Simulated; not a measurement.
# AlCl5, revPBE: a self-consistent calculation at fixed positions

Program: an electronic-structure code (development build), plane waves with its own PAW datasets. The system is an isolated atom, molecule or cluster in a periodic box.

## Input

Lengths are in Å, energies in eV and positions fractional. Keys for the starting density, mixing and convergence are left out.

```yaml
crystal:
  lattice:
    - [14.999395, 0.0, 0.0]
    - [0.0, 14.679695, 0.0]
    - [0.0, 0.0, 14.636253]
  atoms:
    - { symbol: Al, position: [0.500916847, 0.488252396, 0.536108777] }
    - { symbol: Cl, position: [0.450586979, 0.608367028, 0.607204623] }
    - { symbol: Cl, position: [0.468568442, 0.471975943, 0.392795377] }
    - { symbol: Cl, position: [0.586941459, 0.391632972, 0.605372389] }
    - { symbol: Cl, position: [0.383285628, 0.412444502, 0.576136234] }
    - { symbol: Cl, position: [0.616714372, 0.569974286, 0.498554584] }
kpoints:
  mp_grid: { grid: [1, 1, 1], shift: [0.0, 0.0, 0.0] }
magnetization:
  spin_polarized: false
scf:
  occupations: { method: gaussian, width: 0.013 }
  lower_state_search: "off"
hamiltonian:
  pseudopotentials: { kind: paw }
  xc: revpbe
basis:
  ecutwfc: 420
```

## Result

- Free energy: -5954.8545 eV per cell, -992.4758 eV per atom (its zero depends on the PAW datasets)
- Energy extrapolated to zero smearing: -5954.8472 eV per cell
- Valence electrons: 38
- k-points at the start of the run: 1
- Spin: not polarised

Electrons near each atom are the smooth valence density's integral over a sphere (radii in Å: Al 1.40, Cl 1.28). The spheres may overlap, only waves up to 11 Å⁻¹ are summed, and the values aren't ionic charges.

| Atom | Electrons |
|---|---|
| Al 1 | 3.01 |
| Cl 2 | 6.14 |
| Cl 3 | 6.16 |
| Cl 4 | 6.15 |
| Cl 5 | 6.13 |
| Cl 6 | 6.12 |

Long-wave Fourier components of the smooth valence density, as its integral over the cell times exp(-iG·r), in electrons:

| h k l | d, Å | Re | Im |
|---|---|---|---|
| 1 0 0 | 14.999 | -31.8 | 0.13 |
| 0 1 0 | 14.680 | -31.9 | -2.06 |
| 0 0 1 | 14.636 | -31.5 | 7.85 |
| 1 1 0 | 10.491 | 25.8 | 1.33 |
| 1 -1 0 | 10.491 | 27.8 | -1.46 |
| 1 0 1 | 10.475 | 26.5 | -6.75 |
| 1 0 -1 | 10.475 | 25.7 | 5.51 |
| 0 1 1 | 10.365 | 27.4 | -4.02 |
| 0 1 -1 | 10.365 | 25.6 | 6.77 |
| 1 1 1 | 8.527 | -21.2 | 4.83 |
| 1 1 -1 | 8.527 | -20.2 | -5.66 |
| 1 -1 1 | 8.527 | -23.5 | 4.35 |
| 1 -1 -1 | 8.527 | -23.4 | -1.43 |
| 2 0 0 | 7.500 | 17.2 | 0.47 |

This state isn't known to be the ground state.
